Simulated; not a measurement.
# YOs2Si4Lu2O7, r2SCAN: a self-consistent calculation at fixed positions

Program: an electronic-structure code (development build), plane waves with its own PAW datasets. The cell is a stack of two films. It was generated, and needn't be a real material.

## Input

Lengths are in Å, energies in eV and positions fractional. Keys for the starting density, mixing and convergence are left out.

```yaml
crystal:
  lattice:
    - [4.279849, 0.006605, -0.007451]
    - [1.66908, -7.024988, 0.003557]
    - [-0.012523, -0.006653, 7.200676]
  atoms:
    - { symbol: "Y", position: [0.035219, 0.856447, 0.179277] }
    - { symbol: Os, position: [0.194463, 0.488244, 0.070643] }
    - { symbol: Os, position: [0.791229, 0.264111, 0.260951] }
    - { symbol: Si, position: [0.37352, 0.185384, 0.137606] }
    - { symbol: Si, position: [0.652118, 0.547414, 0.21278] }
    - { symbol: Lu, position: [0.707773, 0.899913, 0.823544] }
    - { symbol: Lu, position: [0.697551, 0.423082, 0.678645] }
    - { symbol: Si, position: [0.299531, 0.158024, 0.4687] }
    - { symbol: Si, position: [0.081115, 0.721278, 0.466814] }
    - { symbol: O, position: [0.243654, 0.934044, 0.450179] }
    - { symbol: O, position: [0.001815, 0.327673, 0.420105] }
    - { symbol: O, position: [0.407314, 0.547145, 0.452513] }
    - { symbol: O, position: [0.482137, 0.183335, 0.612341] }
    - { symbol: O, position: [0.944283, 0.681209, 0.652429] }
    - { symbol: O, position: [0.917614, 0.181197, 0.844798] }
    - { symbol: O, position: [0.526755, 0.681377, 0.859574] }
kpoints:
  mp_grid: { grid: [4, 3, 3], shift: [0.0, 0.5, 0.0] }
magnetization:
  spin_polarized: false
scf:
  occupations: { method: fermi_dirac }
  lower_state_search: "off"
hamiltonian:
  pseudopotentials: { kind: paw }
  xc: r2scan
basis:
  ecutwfc: 500
```

## Result

- Free energy: -62672.9024 eV per cell, -3917.0564 eV per atom (its zero depends on the PAW datasets)
- Energy extrapolated to zero smearing: -62672.8167 eV per cell
- Valence electrons: 151
- k-points at the start of the run: 19
- Spin: not polarised

Electrons near each atom are the smooth valence density's integral over a sphere (radii in Å: Y 1.40, Os 1.40, Si 1.40, Lu 1.40, O 0.95). The spheres may overlap, only waves up to 11 Å⁻¹ are summed, and the values aren't ionic charges.

| Atom | Electrons |
|---|---|
| Y 1 | 9.35 |
| Os 2 | 15.13 |
| Os 3 | 16.66 |
| Si 4 | 4.24 |
| Si 5 | 4.51 |
| Lu 6 | 23.22 |
| Lu 7 | 23.14 |
| Si 8 | 8.06 |
| Si 9 | 6.39 |
| O 10 | 5.89 |
| O 11 | 6.40 |
| O 12 | 5.92 |
| O 13 | 6.15 |
| O 14 | 6.01 |
| O 15 | 5.59 |
| O 16 | 5.73 |

Long-wave Fourier components of the smooth valence density, as its integral over the cell times exp(-iG·r), in electrons:

| h k l | d, Å | Re | Im |
|---|---|---|---|
| 0 0 1 | 7.201 | -3.50 | 16.8 |
| 0 1 0 | 7.027 | -15.2 | -7.83 |
| 0 1 1 | 5.034 | -4.80 | 15.6 |
| 0 1 -1 | 5.025 | 19.9 | 9.73 |
| 1 0 0 | 4.165 | 0.86 | 31.0 |
| 1 1 0 | 4.010 | 12.0 | 2.61 |
| 1 0 -1 | 3.612 | 38.2 | 19.5 |
| 0 0 2 | 3.600 | -23.3 | -3.06 |
| 1 0 1 | 3.600 | -29.5 | -18.8 |
| 0 2 0 | 3.514 | 4.62 | 28.3 |
| 1 1 -1 | 3.507 | -14.5 | 30.1 |
| 1 1 1 | 3.499 | -9.94 | 3.64 |
| 1 -1 0 | 3.269 | -5.10 | 3.69 |
| 0 1 2 | 3.207 | -16.4 | 31.3 |

This state isn't known to be the ground state.
